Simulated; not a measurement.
# Pt2Sc2Tl4, PBE: a self-consistent calculation at fixed positions

Program: an electronic-structure code (development build), plane waves with its own PAW datasets. The cell is a known structure type with other elements put in, at an estimated volume. It was generated, and needn't be a real material.

## Input

Lengths are in Å, energies in eV and positions fractional. Keys for the starting density, mixing and convergence are left out.

```yaml
crystal:
  lattice:
    - [1.950713, 3.378733, 0.0]
    - [-1.950713, 3.378733, 0.0]
    - [0.0, 0.0, 14.872785]
  atoms:
    - { symbol: Pt, position: [0.3333, 0.3334, 0.25] }
    - { symbol: Pt, position: [0.6666, 0.6667, 0.75] }
    - { symbol: Sc, position: [0.0, 0.0, 0.0] }
    - { symbol: Sc, position: [0.0, 0.0, 0.5] }
    - { symbol: Tl, position: [0.3333, 0.3334, 0.0808] }
    - { symbol: Tl, position: [0.6666, 0.6667, 0.5808] }
    - { symbol: Tl, position: [0.3333, 0.3334, 0.4192] }
    - { symbol: Tl, position: [0.6667, 0.6667, 0.9192] }
kpoints:
  mp_grid: { grid: [5, 5, 2], shift: [0.0, 0.0, 0.0] }
magnetization:
  spin_polarized: false
scf:
  occupations: { method: gaussian, width: 0.0191 }
  lower_state_search: "off"
hamiltonian:
  pseudopotentials: { kind: paw }
  xc: pbe
basis:
  ecutwfc: 420
```

## Result

- Free energy: -75082.3536 eV per cell, -9385.2942 eV per atom (its zero depends on the PAW datasets)
- Energy extrapolated to zero smearing: -75082.3536 eV per cell
- Valence electrons: 110
- k-points at the start of the run: 26
- Spin: not polarised

Electrons near each atom are the smooth valence density's integral over a sphere (radii in Å: Pt 1.40, Sc 1.40, Tl 1.40). The spheres may overlap, only waves up to 11 Å⁻¹ are summed, and the values aren't ionic charges.

| Atom | Electrons |
|---|---|
| Pt 1 | 16.81 |
| Pt 2 | 16.81 |
| Sc 3 | 10.24 |
| Sc 4 | 10.24 |
| Tl 5 | 11.69 |
| Tl 6 | 11.69 |
| Tl 7 | 11.69 |
| Tl 8 | 11.69 |

Long-wave Fourier components of the smooth valence density, as its integral over the cell times exp(-iG·r), in electrons:

| h k l | d, Å | Re | Im |
|---|---|---|---|
| 0 0 2 | 7.436 | 10.8 | 0.00 |
| 0 0 4 | 3.718 | 26.3 | 0.00 |
| 1 0 0 | 3.379 | -13.6 | -0.01 |
| 0 1 0 | 3.379 | -13.6 | 0.01 |
| 1 1 0 | 3.379 | -13.6 | 0.00 |
| 1 0 1 | 3.295 | -33.0 | -0.01 |
| 1 0 -1 | 3.295 | 33.0 | 0.01 |
| 0 1 1 | 3.295 | -33.0 | 0.01 |
| 0 1 -1 | 3.295 | 33.0 | -0.01 |
| 1 1 1 | 3.295 | 33.0 | 0.00 |
| 1 1 -1 | 3.295 | -33.0 | 0.00 |
| 1 0 2 | 3.076 | 16.5 | 0.01 |
| 1 0 -2 | 3.076 | 16.5 | 0.00 |
| 0 1 2 | 3.076 | 16.5 | 0.00 |

This state isn't known to be the ground state.
